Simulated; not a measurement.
# Pt2AgCu, a composed functional: a self-consistent calculation at fixed positions

Program: an electronic-structure code (development build), plane waves with its own PAW datasets. The cell is a known structure type with other elements put in, then strained and with its atoms displaced. It was generated, and needn't be a real material.

## Input

Lengths are in Å, energies in eV and positions fractional. Keys for the starting density, mixing and convergence are left out.

```yaml
crystal:
  lattice:
    - [0.111499, 3.228479, -0.068091]
    - [3.165274, -1.49365, -0.039244]
    - [2.057673, 0.207401, -6.09634]
  atoms:
    - { symbol: Pt, position: [0.143585, 0.281845, 0.300423] }
    - { symbol: Pt, position: [0.855124, 0.703494, 0.701993] }
    - { symbol: Ag, position: [0.99435, 0.987914, 0.005947] }
    - { symbol: Cu, position: [0.487289, 0.990903, 0.497757] }
kpoints:
  mp_grid: { grid: [6, 6, 3], shift: [0.0, 0.5, 0.5] }
magnetization:
  spin_polarized: false
scf:
  occupations: { method: fermi_dirac }
  lower_state_search: "off"
hamiltonian:
  pseudopotentials: { kind: paw }
  xc: { exchange: { pbe: 0.44, rpbe: 0.56 }, correlation: lyp }
basis:
  ecutwfc: 420
```

## Result

- Free energy: -39246.4106 eV per cell, -9811.6027 eV per atom (its zero depends on the PAW datasets)
- Energy extrapolated to zero smearing: -39246.3693 eV per cell
- Valence electrons: 74
- k-points at the start of the run: 54
- Spin: not polarised

Electrons near each atom are the smooth valence density's integral over a sphere (radii in Å: Pt 1.40, Ag 1.40, Cu 1.40). The spheres may overlap, only waves up to 11 Å⁻¹ are summed, and the values aren't ionic charges.

| Atom | Electrons |
|---|---|
| Pt 1 | 17.62 |
| Pt 2 | 17.55 |
| Ag 3 | 18.34 |
| Cu 4 | 20.98 |

Long-wave Fourier components of the smooth valence density, as its integral over the cell times exp(-iG·r), in electrons:

| h k l | d, Å | Re | Im |
|---|---|---|---|
| 0 0 1 | 6.044 | -10.2 | -0.81 |
| 0 1 1 | 3.169 | -21.1 | -1.30 |
| 0 1 0 | 3.025 | 22.0 | 1.56 |
| 0 0 2 | 3.022 | 9.38 | -0.27 |
| 1 0 0 | 2.909 | 11.1 | -0.65 |
| 1 0 1 | 2.853 | 6.85 | 1.38 |
| 1 -1 0 | 2.781 | 10.3 | -1.32 |
| 1 -1 -1 | 2.650 | 7.11 | 0.71 |
| 0 1 2 | 2.630 | 39.3 | 1.62 |
| 1 0 -1 | 2.437 | 33.2 | 1.74 |
| 1 -1 1 | 2.418 | 33.0 | -0.82 |
| 0 1 -1 | 2.399 | 14.3 | 1.53 |
| 1 0 2 | 2.343 | -3.30 | -1.76 |
| 1 -1 -2 | 2.181 | -3.41 | 0.41 |

This state isn't known to be the ground state.
